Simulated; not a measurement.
# Co4Ba2, PBE: a self-consistent calculation at fixed positions

Program: an electronic-structure code (development build), plane waves with its own PAW datasets. The cell is a known structure type with other elements put in, then strained and with its atoms displaced. It was generated, and needn't be a real material.

## Input

Lengths are in Å, energies in eV and positions fractional. Keys for the starting density, mixing and convergence are left out.

```yaml
crystal:
  lattice:
    - [4.257636, -0.002457, -0.024878]
    - [-2.130946, 3.68501, -0.03848]
    - [-0.050377, -0.11906, 8.597386]
  atoms:
    - { symbol: Co, position: [0.350799, 0.645192, 0.774326] }
    - { symbol: Co, position: [0.699158, 0.380505, 0.246992] }
    - { symbol: Co, position: [0.245481, 0.678731, 0.263317] }
    - { symbol: Co, position: [0.647277, 0.313939, 0.738359] }
    - { symbol: Ba, position: [0.968729, 0.896109, 0.997089] }
    - { symbol: Ba, position: [0.99018, 0.972206, 0.533257] }
kpoints:
  mp_grid: { grid: [5, 5, 2], shift: [0.0, 0.5, 0.5] }
magnetization:
  spin_polarized: false
scf:
  occupations: { method: gaussian, width: 0.142 }
  lower_state_search: "off"
hamiltonian:
  pseudopotentials: { kind: paw }
  xc: pbe
basis:
  ecutwfc: 420
```

## Result

- Free energy: -32398.7946 eV per cell, -5399.7991 eV per atom (its zero depends on the PAW datasets)
- Energy extrapolated to zero smearing: -32398.7006 eV per cell
- Valence electrons: 88
- k-points at the start of the run: 25
- Spin: not polarised

Electrons near each atom are the smooth valence density's integral over a sphere (radii in Å: Co 1.39, Ba 1.40). The spheres may overlap, only waves up to 11 Å⁻¹ are summed, and the values aren't ionic charges.

| Atom | Electrons |
|---|---|
| Co 1 | 16.53 |
| Co 2 | 16.69 |
| Co 3 | 16.69 |
| Co 4 | 16.55 |
| Ba 5 | 7.46 |
| Ba 6 | 7.47 |

Long-wave Fourier components of the smooth valence density, as its integral over the cell times exp(-iG·r), in electrons:

| h k l | d, Å | Re | Im |
|---|---|---|---|
| 0 0 1 | 8.595 | 0.42 | 1.78 |
| 0 0 2 | 4.297 | -46.3 | 2.03 |
| 1 -1 0 | 3.688 | -20.1 | -8.24 |
| 1 0 0 | 3.684 | -11.0 | 0.44 |
| 0 1 0 | 3.683 | -21.5 | 4.94 |
| 0 1 -1 | 3.420 | -5.81 | 0.04 |
| 1 0 -1 | 3.416 | -0.03 | 10.7 |
| 1 -1 1 | 3.394 | -7.21 | 9.13 |
| 1 -1 -1 | 3.385 | 8.26 | -7.64 |
| 1 0 1 | 3.357 | -1.39 | -11.6 |
| 0 1 1 | 3.352 | 3.24 | 6.26 |
| 0 0 3 | 2.865 | 0.15 | 3.11 |
| 0 1 -2 | 2.835 | 37.7 | 4.91 |
| 1 0 -2 | 2.830 | 16.5 | 2.95 |

This state isn't known to be the ground state.
